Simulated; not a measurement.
# Ge8Pr4Li4, r2SCAN: a self-consistent calculation at fixed positions

Program: an electronic-structure code (development build), plane waves with its own PAW datasets. The cell matches entry 4327894 of the Crystallography Open Database, at 1.040 times its volume per atom.

## Input

Lengths are in Å, energies in eV and positions fractional. Keys for the starting density, mixing and convergence are left out.

```yaml
crystal:
  lattice:
    - [7.88731064, 0.0, 0.0]
    - [0.0, 4.00302849, 0.0]
    - [0.0, 0.0, 10.82800514]
  atoms:
    - { symbol: Ge, position: [0.22314, 0.25, 0.06813] }
    - { symbol: Ge, position: [0.27686, 0.75, 0.56813] }
    - { symbol: Ge, position: [0.72314, 0.25, 0.43187] }
    - { symbol: Ge, position: [0.77686, 0.75, 0.93187] }
    - { symbol: Ge, position: [0.15577, 0.25, 0.68325] }
    - { symbol: Ge, position: [0.34423, 0.75, 0.18325] }
    - { symbol: Ge, position: [0.65577, 0.25, 0.81675] }
    - { symbol: Ge, position: [0.84423, 0.75, 0.31675] }
    - { symbol: Pr, position: [0.14056, 0.25, 0.36536] }
    - { symbol: Pr, position: [0.35944, 0.75, 0.86536] }
    - { symbol: Pr, position: [0.64056, 0.25, 0.13464] }
    - { symbol: Pr, position: [0.85944, 0.75, 0.63464] }
    - { symbol: Li, position: [0.4916, 0.25, 0.6091] }
    - { symbol: Li, position: [0.0084, 0.75, 0.1091] }
    - { symbol: Li, position: [0.9916, 0.25, 0.8909] }
    - { symbol: Li, position: [0.5084, 0.75, 0.3909] }
kpoints:
  mp_grid: { grid: [3, 5, 2], shift: [0.0, 0.5, 0.5] }
magnetization:
  spin_polarized: false
scf:
  occupations: { method: fermi_dirac }
  lower_state_search: standard
hamiltonian:
  pseudopotentials: { kind: paw }
  xc: r2scan
basis:
  ecutwfc: 500
```

## Result

- Free energy: -63044.7706 eV per cell, -3940.2982 eV per atom (its zero depends on the PAW datasets)
- Energy extrapolated to zero smearing: -63044.0980 eV per cell
- Valence electrons: 176
- k-points at the start of the run: 6
- Spin: not polarised

Electrons near each atom are the smooth valence density's integral over a sphere (radii in Å: Ge 1.40, Pr 1.40, Li 1.40). The spheres may overlap, only waves up to 11 Å⁻¹ are summed, and the values aren't ionic charges.

| Atom | Electrons |
|---|---|
| Ge 1 | 13.06 |
| Ge 2 | 13.06 |
| Ge 3 | 13.06 |
| Ge 4 | 13.06 |
| Ge 5 | 13.06 |
| Ge 6 | 13.06 |
| Ge 7 | 13.06 |
| Ge 8 | 13.06 |
| Pr 9 | 10.38 |
| Pr 10 | 10.38 |
| Pr 11 | 10.38 |
| Pr 12 | 10.38 |
| Li 13 | 2.84 |
| Li 14 | 2.84 |
| Li 15 | 2.84 |
| Li 16 | 2.84 |

Long-wave Fourier components of the smooth valence density, as its integral over the cell times exp(-iG·r), in electrons:

| h k l | d, Å | Re | Im |
|---|---|---|---|
| 1 0 1 | 6.375 | -13.4 | 0.00 |
| 1 0 -1 | 6.375 | -13.4 | 0.00 |
| 0 0 2 | 5.414 | -3.41 | 0.00 |
| 1 0 2 | 4.464 | -37.7 | 0.00 |
| 1 0 -2 | 4.464 | 37.7 | 0.00 |
| 2 0 0 | 3.944 | -55.8 | 0.00 |
| 0 1 1 | 3.755 | 5.54 | 0.00 |
| 0 1 -1 | 3.755 | -5.54 | 0.00 |
| 2 0 1 | 3.705 | 8.69 | 0.00 |
| 2 0 -1 | 3.705 | -8.69 | 0.00 |
| 1 1 1 | 3.390 | -9.86 | 0.00 |
| 1 1 -1 | 3.390 | -9.86 | 0.00 |
| 1 -1 1 | 3.390 | 9.86 | 0.00 |
| 1 -1 -1 | 3.390 | 9.86 | 0.00 |

This state isn't known to be the ground state.
